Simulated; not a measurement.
# Y2Mn4, r2SCAN: a self-consistent calculation at fixed positions

Program: an electronic-structure code (development build), plane waves with its own PAW datasets. The cell is a known structure type with other elements put in, at an estimated volume. It was generated, and needn't be a real material.

## Input

Lengths are in Å, energies in eV and positions fractional. Keys for the starting density, mixing and convergence are left out.

```yaml
crystal:
  lattice:
    - [0.0, 3.727171, 3.727171]
    - [3.727171, 0.0, 3.727171]
    - [3.727171, 3.727171, 0.0]
  atoms:
    - { symbol: "Y", position: [0.0, 0.0, 0.0] }
    - { symbol: "Y", position: [0.25, 0.25, 0.25] }
    - { symbol: Mn, position: [0.625, 0.625, 0.625] }
    - { symbol: Mn, position: [0.125, 0.625, 0.625] }
    - { symbol: Mn, position: [0.625, 0.625, 0.125] }
    - { symbol: Mn, position: [0.625, 0.125, 0.625] }
kpoints:
  mp_grid: { grid: [4, 4, 4], shift: [0.0, 0.0, 0.0] }
magnetization:
  spin_polarized: false
scf:
  occupations: { method: cold, width: 0.013 }
  lower_state_search: "off"
hamiltonian:
  pseudopotentials: { kind: paw }
  xc: r2scan
basis:
  ecutwfc: 500
```

## Result

- Free energy: -23331.7401 eV per cell, -3888.6233 eV per atom (its zero depends on the PAW datasets)
- Energy extrapolated to zero smearing: -23331.7398 eV per cell
- Valence electrons: 82
- k-points at the start of the run: 8
- Spin: not polarised

Electrons near each atom are the smooth valence density's integral over a sphere (radii in Å: Y 1.40, Mn 1.40). The spheres may overlap, only waves up to 11 Å⁻¹ are summed, and the values aren't ionic charges.

| Atom | Electrons |
|---|---|
| Y 1 | 8.99 |
| Y 2 | 8.99 |
| Mn 3 | 14.52 |
| Mn 4 | 14.52 |
| Mn 5 | 14.52 |
| Mn 6 | 14.52 |

Long-wave Fourier components of the smooth valence density, as its integral over the cell times exp(-iG·r), in electrons:

| h k l | d, Å | Re | Im |
|---|---|---|---|
| 0 0 1 | 4.304 | -10.2 | 10.2 |
| 0 1 0 | 4.304 | -10.2 | 10.2 |
| 1 0 0 | 4.304 | -10.2 | 10.2 |
| 1 1 1 | 4.304 | -10.2 | -10.2 |
| 1 2 1 | 2.635 | 8.85 | 0.00 |
| 2 1 1 | 2.635 | 8.85 | 0.00 |
| 0 1 -1 | 2.635 | 8.85 | 0.00 |
| 1 0 -1 | 2.635 | 8.85 | 0.00 |
| 1 1 2 | 2.635 | 8.85 | 0.00 |
| 1 -1 0 | 2.635 | 8.85 | 0.00 |
| 0 1 2 | 2.248 | 15.3 | 15.3 |
| 0 2 1 | 2.248 | 15.3 | 15.3 |
| 1 0 2 | 2.248 | 15.3 | 15.3 |
| 1 1 -1 | 2.248 | 15.3 | -15.3 |

This state isn't known to be the ground state.
